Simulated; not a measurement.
# CrB4, PBE0: a self-consistent calculation at fixed positions

Program: an electronic-structure code (development build), plane waves with its own PAW datasets. The cell matches entry 1511720 of the Crystallography Open Database, at 0.975 times its volume per atom.

## Input

Lengths are in Å, energies in eV and positions fractional. Keys for the starting density, mixing and convergence are left out.

```yaml
crystal:
  lattice:
    - [-2.35177546, 2.71524203, 1.4207022]
    - [2.35177546, -2.71524203, 1.4207022]
    - [2.35177546, 2.71524203, -1.4207022]
  atoms:
    - { symbol: Cr, position: [0.0, 0.0, 0.0], spin: 3.0 }
    - { symbol: B, position: [0.3455, 0.1751, 0.5206] }
    - { symbol: B, position: [0.6545, 0.8249, 0.4794] }
    - { symbol: B, position: [0.6545, 0.1751, 0.8296] }
    - { symbol: B, position: [0.3455, 0.8249, 0.1704] }
kpoints:
  mp_grid: { grid: [4, 5, 3], shift: [0, 0, 0] }
magnetization:
  spin_polarized: true
scf:
  occupations: { method: methfessel_paxton, width: 0.0459 }
hamiltonian:
  pseudopotentials: { kind: paw }
  xc: pbe0
basis:
  ecutwfc: 420
```

## Result

The hybrid ran on the mesh above. Its free energy and density were then corrected to a 7×7×5 mesh, by adding the change that a PBE run showed between the two meshes.

- Free energy: -4001.2489 eV per cell, -800.2498 eV per atom (its zero depends on the PAW datasets)
- Valence electrons: 26
- k-points at the start of the run: 31
- Spin: collinear
- Total spin moment of the cell: about 0.0 μB

Electrons near each atom are the smooth valence density's integral over a sphere (radii in Å: Cr 1.40, B 1.15). The spheres may overlap, only waves up to 11 Å⁻¹ are summed, and the values aren't ionic charges. The spin moments are the program's own, from other spheres that don't overlap.

| Atom | Electrons | Spin moment, μB |
|---|---|---|
| Cr 1 | 14.72 | 0.01 |
| B 2 | 3.53 | 0.00 |
| B 3 | 3.53 | 0.00 |
| B 4 | 3.53 | 0.00 |
| B 5 | 3.53 | 0.00 |

Long-wave Fourier components of the smooth valence density, as its integral over the cell times exp(-iG·r), in electrons:

| h k l | d, Å | Re | Im |
|---|---|---|---|
| 1 -1 0 | 3.555 | 8.66 | 0.00 |
| 0 0 1 | 3.555 | 8.66 | 0.00 |
| 1 -1 1 | 2.715 | 7.01 | 0.00 |
| 0 1 -1 | 2.518 | 5.96 | 0.00 |
| 1 0 0 | 2.518 | 5.97 | 0.00 |
| 0 1 0 | 2.432 | 9.80 | 0.00 |
| 1 0 -1 | 2.432 | 9.80 | 0.00 |
| 1 -1 -1 | 2.352 | 5.71 | 0.00 |
| 0 1 -2 | 1.812 | 5.49 | 0.00 |
| 1 0 1 | 1.812 | 5.51 | 0.00 |
| 1 -2 1 | 1.812 | 5.49 | 0.00 |
| 2 -1 0 | 1.812 | 5.50 | 0.00 |
| 2 -2 0 | 1.778 | 5.68 | 0.00 |
| 0 0 2 | 1.778 | 5.69 | 0.00 |

This state isn't known to be the ground state.
